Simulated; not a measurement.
# F4S4Er4, BLYP: a self-consistent calculation at fixed positions

Program: an electronic-structure code (development build), plane waves with its own PAW datasets. The cell is a slab in vacuum. It was generated, and needn't be a real material.

## Input

Lengths are in Å, energies in eV and positions fractional. Keys for the starting density, mixing and convergence are left out.

```yaml
crystal:
  lattice:
    - [6.856792, 0.0, 0.0]
    - [-0.008031, -3.782107, 0.0]
    - [0.0, 0.0, 16.138466]
  atoms:
    - { symbol: F, position: [0.961976, 0.172271, 0.047842] }
    - { symbol: F, position: [0.994181, 0.304206, 0.29886] }
    - { symbol: F, position: [0.993305, 0.69096, 0.181317] }
    - { symbol: F, position: [0.990401, 0.717022, 0.41806] }
    - { symbol: S, position: [0.625302, 0.16739, 0.16982] }
    - { symbol: S, position: [0.675766, 0.285848, 0.412432] }
    - { symbol: S, position: [0.337135, 0.716812, 0.031431] }
    - { symbol: S, position: [0.342719, 0.812183, 0.292324] }
    - { symbol: Er, position: [0.217657, 0.264964, 0.174092] }
    - { symbol: Er, position: [0.248759, 0.287636, 0.421487] }
    - { symbol: Er, position: [0.780782, 0.759768, 0.053174] }
    - { symbol: Er, position: [0.781987, 0.774517, 0.26668] }
kpoints:
  mp_grid: { grid: [3, 5, 1], shift: [0.0, 0.5, 0.0] }
magnetization:
  spin_polarized: false
scf:
  occupations: { method: fermi_dirac }
  lower_state_search: "off"
hamiltonian:
  pseudopotentials: { kind: paw }
  xc: blyp
basis:
  ecutwfc: 420
```

## Result

- Free energy: -55320.0701 eV per cell, -4610.0058 eV per atom (its zero depends on the PAW datasets)
- Energy extrapolated to zero smearing: -55318.9092 eV per cell
- Valence electrons: 140
- k-points at the start of the run: 8
- Spin: not polarised

Electrons near each atom are the smooth valence density's integral over a sphere (radii in Å: F 0.96, S 1.32, Er 1.40). The spheres may overlap, only waves up to 11 Å⁻¹ are summed, and the values aren't ionic charges.

| Atom | Electrons |
|---|---|
| F 1 | 6.75 |
| F 2 | 6.72 |
| F 3 | 6.81 |
| F 4 | 6.64 |
| S 5 | 5.51 |
| S 6 | 5.03 |
| S 7 | 5.09 |
| S 8 | 5.34 |
| Er 9 | 19.91 |
| Er 10 | 19.83 |
| Er 11 | 20.09 |
| Er 12 | 20.13 |

Long-wave Fourier components of the smooth valence density, as the integral over the cell of the density times exp(-iG·r), in electrons:

| h k l | d, Å | Re | Im |
|---|---|---|---|
| 0 0 1 | 16.139 | 12.4 | -91.4 |
| 0 0 2 | 8.069 | -5.48 | -6.22 |
| 1 0 0 | 6.857 | 26.8 | 1.74 |
| 1 0 1 | 6.311 | 5.04 | 1.21 |
| 1 0 -1 | 6.311 | 3.31 | 38.5 |
| 0 0 3 | 5.380 | 1.53 | -23.9 |
| 1 0 2 | 5.225 | 5.49 | -5.17 |
| 1 0 -2 | 5.225 | -11.7 | 0.69 |
| 1 0 3 | 4.232 | -10.0 | 21.8 |
| 1 0 -3 | 4.232 | 12.7 | 28.7 |
| 0 0 4 | 4.035 | 8.18 | 8.58 |
| 0 1 0 | 3.782 | -2.79 | 1.08 |
| 0 1 1 | 3.682 | 7.05 | 19.6 |
| 0 1 -1 | 3.682 | 7.50 | 16.3 |

This state isn't known to be the ground state. Spin polarisation was switched off, and a magnetic state may lie much lower.
